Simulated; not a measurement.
# CdIn2Te4, a composed functional: a self-consistent calculation at fixed positions

Program: an electronic-structure code (development build), plane waves with its own PAW datasets. The cell is strained, with displaced atoms. It was generated, and needn't be a real material.

## Input

Lengths are in Å, energies in eV and positions fractional. Keys for the starting density, mixing and convergence are left out.

```yaml
crystal:
  lattice:
    - [0.040849, 6.168241, 0.032919]
    - [6.140956, 0.040849, 0.001322]
    - [3.089581, 3.07165, -6.133559]
  atoms:
    - { symbol: Cd, position: [0.962161, 0.991685, 0.036403] }
    - { symbol: In, position: [0.498204, 0.457942, 0.040654] }
    - { symbol: In, position: [0.729929, 0.256465, 0.48757] }
    - { symbol: Te, position: [0.376559, 0.390788, 0.745434] }
    - { symbol: Te, position: [0.635239, 0.102083, 0.25203] }
    - { symbol: Te, position: [0.857766, 0.866963, 0.739831] }
    - { symbol: Te, position: [0.121523, 0.607431, 0.27365] }
kpoints:
  mp_grid: { grid: [3, 4, 3], shift: [0.0, 0.0, 0.5] }
magnetization:
  spin_polarized: false
scf:
  occupations: { method: fermi_dirac }
  lower_state_search: "off"
hamiltonian:
  pseudopotentials: { kind: paw }
  xc: { exchange: r2scan, correlation: pbe }
basis:
  ecutwfc: 500
```

## Result

- Free energy: -47469.8855 eV per cell, -6781.4122 eV per atom (its zero depends on the PAW datasets)
- Energy extrapolated to zero smearing: -47469.8855 eV per cell
- Valence electrons: 110
- k-points at the start of the run: 19
- Spin: not polarised

Electrons near each atom are the smooth valence density's integral over a sphere (radii in Å: Cd 1.40, In 1.40, Te 1.40). The spheres may overlap, only waves up to 11 Å⁻¹ are summed, and the values aren't ionic charges.

| Atom | Electrons |
|---|---|
| Cd 1 | 18.95 |
| In 2 | 11.59 |
| In 3 | 11.63 |
| Te 4 | 14.21 |
| Te 5 | 14.54 |
| Te 6 | 14.20 |
| Te 7 | 14.24 |

Long-wave Fourier components of the smooth valence density, as its integral over the cell times exp(-iG·r), in electrons:

| h k l | d, Å | Re | Im |
|---|---|---|---|
| 0 0 1 | 6.150 | 13.5 | -7.40 |
| 1 0 0 | 5.537 | 4.63 | 16.3 |
| 0 1 0 | 5.495 | 5.56 | -10.6 |
| 0 1 1 | 5.493 | 6.06 | 4.14 |
| 1 0 1 | 5.490 | 7.48 | -8.73 |
| 1 1 1 | 4.381 | 16.5 | -1.48 |
| 1 -1 0 | 4.323 | 15.8 | 4.34 |
| 1 1 0 | 3.581 | 28.3 | 50.3 |
| 1 1 2 | 3.555 | 32.6 | -44.9 |
| 1 -1 -1 | 3.549 | 29.8 | -36.1 |
| 1 -1 1 | 3.525 | 32.8 | 39.4 |
| 1 0 -1 | 3.432 | 4.20 | -1.68 |
| 0 1 -1 | 3.410 | 9.60 | 8.24 |
| 0 1 2 | 3.409 | 5.64 | -15.5 |

This state isn't known to be the ground state.
